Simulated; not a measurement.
# Tl2Au2S2Se6, r2SCAN with spin-orbit coupling: a self-consistent calculation at fixed positions

Program: an electronic-structure code (development build), plane waves with its own PAW datasets. The cell is a known structure type with other elements put in, at an estimated volume. It was generated, and needn't be a real material.

## Input

Lengths are in Å, energies in eV and positions fractional. Keys for the starting density, mixing and convergence are left out.

```yaml
crystal:
  lattice:
    - [6.060682, 3.549017, 0.0]
    - [6.060682, -3.549017, 0.0]
    - [-1.917874, -3.549017, -7.124351]
  atoms:
    - { symbol: Tl, position: [0.0527, 0.28499, 0.76771] }
    - { symbol: Tl, position: [0.9473, 0.71501, 0.23229] }
    - { symbol: Au, position: [0.2386, 0.7614, 0.0] }
    - { symbol: Au, position: [0.7614, 0.2386, 0.0] }
    - { symbol: S, position: [0.3787, 0.0303, 0.3484] }
    - { symbol: S, position: [0.6213, 0.9697, 0.6516] }
    - { symbol: Se, position: [0.42261, 0.2355, 0.18711] }
    - { symbol: Se, position: [0.57739, 0.7645, 0.81289] }
    - { symbol: Se, position: [0.99352, 0.80697, 0.67271] }
    - { symbol: Se, position: [0.52032, 0.67919, 0.32729] }
    - { symbol: Se, position: [0.00648, 0.19303, 0.32729] }
    - { symbol: Se, position: [0.47968, 0.32081, 0.67271] }
kpoints:
  mp_grid: { grid: [4, 3, 3], shift: [0.0, 0.0, 0.5] }
magnetization:
  noncollinear: true
  spin_orbit: true
scf:
  occupations: { method: gaussian, width: 0.2499 }
hamiltonian:
  pseudopotentials: { kind: paw_fr }
  xc: r2scan
basis:
  ecutwfc: 500
```

## Result

- Free energy: -83786.3577 eV per cell, -6982.1965 eV per atom (its zero depends on the PAW datasets)
- Energy extrapolated to zero smearing: -83786.2920 eV per cell
- Valence electrons: 172
- k-points at the start of the run: 19
- Spin: spinor wavefunctions, with every site's spin moment under 0.01 μB

Electrons near each atom are the smooth valence density's integral over a sphere (radii in Å: Tl 1.40, Au 1.40, S 1.32, Se 1.40). The spheres may overlap, only waves up to 11 Å⁻¹ are summed, and the values aren't ionic charges.

| Atom | Electrons |
|---|---|
| Tl 1 | 11.14 |
| Tl 2 | 11.14 |
| Au 3 | 17.92 |
| Au 4 | 17.92 |
| S 5 | 5.73 |
| S 6 | 5.73 |
| Se 7 | 15.06 |
| Se 8 | 15.06 |
| Se 9 | 15.16 |
| Se 10 | 15.16 |
| Se 11 | 15.16 |
| Se 12 | 15.16 |

Long-wave Fourier components of the smooth valence density, as its integral over the cell times exp(-iG·r), in electrons:

| h k l | d, Å | Re | Im |
|---|---|---|---|
| 0 0 1 | 7.124 | 15.1 | 0.00 |
| 0 1 0 | 5.877 | 7.22 | 0.00 |
| 1 0 -1 | 5.877 | 7.22 | 0.00 |
| 1 1 0 | 5.852 | 16.2 | 0.00 |
| 0 1 1 | 5.331 | -9.02 | 0.00 |
| 1 0 0 | 5.331 | -9.02 | 0.00 |
| 1 1 -1 | 5.239 | 32.8 | 0.00 |
| 1 1 1 | 4.037 | 7.29 | 0.00 |
| 0 1 -1 | 4.012 | 7.37 | 0.00 |
| 1 0 -2 | 4.012 | 7.36 | 0.00 |
| 0 0 2 | 3.562 | -35.0 | 0.00 |
| 1 -1 -1 | 3.549 | -27.8 | 0.00 |
| 0 1 2 | 3.517 | -8.81 | 0.00 |
| 1 0 1 | 3.517 | -8.81 | 0.00 |

This state isn't known to be the ground state.
